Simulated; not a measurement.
# Cu4Ga3SiGd2, PBE: a self-consistent calculation at fixed positions

Program: an electronic-structure code (development build), plane waves with its own PAW datasets. The cell is a crystal's, with a point defect. It was generated, and needn't be a real material.

## Input

Lengths are in Å, energies in eV and positions fractional. Keys for the starting density, mixing and convergence are left out.

```yaml
crystal:
  lattice:
    - [-1.863201, 1.983393, 4.961205]
    - [3.824155, 0.012975, 0.033273]
    - [0.025951, 7.691681, 0.105122]
  atoms:
    - { symbol: Cu, position: [0.479744, 0.224123, 0.623929] }
    - { symbol: Cu, position: [0.478813, 0.252188, 0.108073] }
    - { symbol: Cu, position: [0.505523, 0.755831, 0.88358] }
    - { symbol: Cu, position: [0.460929, 0.727507, 0.361249] }
    - { symbol: Ga, position: [0.757653, 0.373752, 0.338291] }
    - { symbol: Ga, position: [0.746526, 0.412981, 0.8121] }
    - { symbol: Ga, position: [0.293636, 0.684512, 0.157548] }
    - { symbol: Si, position: [0.228237, 0.615408, 0.682937] }
    - { symbol: Gd, position: [0.979065, 0.007674, 0.005471] }
    - { symbol: Gd, position: [0.978622, 0.93061, 0.500466] }
kpoints:
  mp_grid: { grid: [4, 5, 3], shift: [0.5, 0.0, 0.5] }
magnetization:
  spin_polarized: false
scf:
  occupations: { method: fermi_dirac }
  lower_state_search: "off"
hamiltonian:
  pseudopotentials: { kind: paw }
  xc: pbe
basis:
  ecutwfc: 420
```

## Result

- Free energy: -57135.5940 eV per cell, -5713.5594 eV per atom (its zero depends on the PAW datasets)
- Energy extrapolated to zero smearing: -57134.7794 eV per cell
- Valence electrons: 155
- k-points at the start of the run: 30
- Spin: not polarised

Electrons near each atom are the smooth valence density's integral over a sphere (radii in Å: Cu 1.40, Ga 1.40, Si 1.40, Gd 1.40). The spheres may overlap, only waves up to 11 Å⁻¹ are summed, and the values aren't ionic charges.

| Atom | Electrons |
|---|---|
| Cu 1 | 19.16 |
| Cu 2 | 19.42 |
| Cu 3 | 19.46 |
| Cu 4 | 19.13 |
| Ga 5 | 12.58 |
| Ga 6 | 12.91 |
| Ga 7 | 13.53 |
| Si 8 | 3.76 |
| Gd 9 | 15.98 |
| Gd 10 | 16.06 |

Long-wave Fourier components of the smooth valence density, as its integral over the cell times exp(-iG·r), in electrons:

| h k l | d, Å | Re | Im |
|---|---|---|---|
| 0 0 1 | 7.103 | 6.51 | -7.13 |
| 1 0 1 | 5.076 | -16.4 | -1.90 |
| 1 0 0 | 4.950 | -41.3 | 4.87 |
| 1 0 2 | 3.617 | -4.45 | -1.24 |
| 0 1 0 | 3.587 | 2.95 | 2.61 |
| 0 0 2 | 3.552 | 10.0 | 4.65 |
| 1 -1 0 | 3.546 | 2.04 | -9.21 |
| 1 0 -1 | 3.482 | 5.57 | -4.93 |
| 0 1 1 | 3.398 | 7.41 | 5.05 |
| 1 -1 1 | 3.364 | 11.1 | 15.4 |
| 0 1 -1 | 3.037 | -7.82 | -2.50 |
| 1 -1 -1 | 3.012 | -7.31 | 2.99 |
| 0 1 2 | 2.720 | -10.1 | -9.19 |
| 1 -1 2 | 2.703 | -10.8 | -5.60 |

This state isn't known to be the ground state.
